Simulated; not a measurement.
# Ir4Ge5Sm2, PBE: a self-consistent calculation at fixed positions

Program: an electronic-structure code (development build), plane waves with its own PAW datasets. The cell is a known structure type with other elements put in, then strained and with its atoms displaced. It was generated, and needn't be a real material.

## Input

Lengths are in Å, energies in eV and positions fractional. Keys for the starting density, mixing and convergence are left out.

```yaml
crystal:
  lattice:
    - [0.005153, 4.185169, 0.005537]
    - [4.218111, 0.005153, -0.036871]
    - [2.21595, 2.079495, -11.91617]
  atoms:
    - { symbol: Ir, position: [0.473283, 0.441155, 0.113556] }
    - { symbol: Ge, position: [0.156411, 0.131104, 0.713838] }
    - { symbol: Ir, position: [0.54004, 0.514662, 0.922338] }
    - { symbol: Sm, position: [0.692214, 0.679148, 0.633344] }
    - { symbol: Sm, position: [0.996333, 0.957804, 0.009465] }
    - { symbol: Ge, position: [0.286568, 0.823715, 0.413574] }
    - { symbol: Ge, position: [0.788875, 0.280757, 0.420492] }
    - { symbol: Ge, position: [0.385626, 0.911087, 0.192229] }
    - { symbol: Ge, position: [0.936958, 0.370653, 0.191094] }
    - { symbol: Ir, position: [0.122302, 0.594587, 0.798142] }
    - { symbol: Ir, position: [0.602761, 0.087911, 0.815647] }
kpoints:
  mp_grid: { grid: [5, 4, 2], shift: [0.5, 0.5, 0.0] }
magnetization:
  spin_polarized: false
scf:
  occupations: { method: fermi_dirac }
  lower_state_search: "off"
hamiltonian:
  pseudopotentials: { kind: paw }
  xc: pbe
basis:
  ecutwfc: 420
```

## Result

- Free energy: -85697.1117 eV per cell, -7790.6465 eV per atom (its zero depends on the PAW datasets)
- Energy extrapolated to zero smearing: -85696.3509 eV per cell
- Valence electrons: 170
- k-points at the start of the run: 20
- Spin: not polarised

Electrons near each atom are the smooth valence density's integral over a sphere (radii in Å: Ir 1.40, Ge 1.40, Sm 1.40). The spheres may overlap, only waves up to 11 Å⁻¹ are summed, and the values aren't ionic charges.

| Atom | Electrons |
|---|---|
| Ir 1 | 16.78 |
| Ge 2 | 13.76 |
| Ir 3 | 16.54 |
| Sm 4 | 13.80 |
| Sm 5 | 13.84 |
| Ge 6 | 12.69 |
| Ge 7 | 12.66 |
| Ge 8 | 13.45 |
| Ge 9 | 13.47 |
| Ir 10 | 16.37 |
| Ir 11 | 16.36 |

Long-wave Fourier components of the smooth valence density, as its integral over the cell times exp(-iG·r), in electrons:

| h k l | d, Å | Re | Im |
|---|---|---|---|
| 0 0 1 | 11.899 | 26.4 | 12.3 |
| 0 0 2 | 5.950 | -17.1 | 1.33 |
| 0 1 1 | 4.165 | -14.1 | -3.03 |
| 0 1 0 | 4.141 | -5.82 | -1.40 |
| 1 0 0 | 4.124 | -10.2 | -1.97 |
| 1 0 1 | 4.120 | -11.9 | -1.62 |
| 0 0 3 | 3.966 | -20.0 | -26.0 |
| 0 1 2 | 3.751 | -2.62 | 12.4 |
| 1 0 -1 | 3.706 | -5.26 | -6.42 |
| 1 0 2 | 3.697 | -5.01 | 12.0 |
| 0 1 -1 | 3.697 | -2.95 | -5.93 |
| 0 1 3 | 3.184 | -1.10 | -0.22 |
| 1 0 -2 | 3.147 | -3.28 | 13.9 |
| 1 0 3 | 3.139 | -2.16 | -6.56 |

This state isn't known to be the ground state.
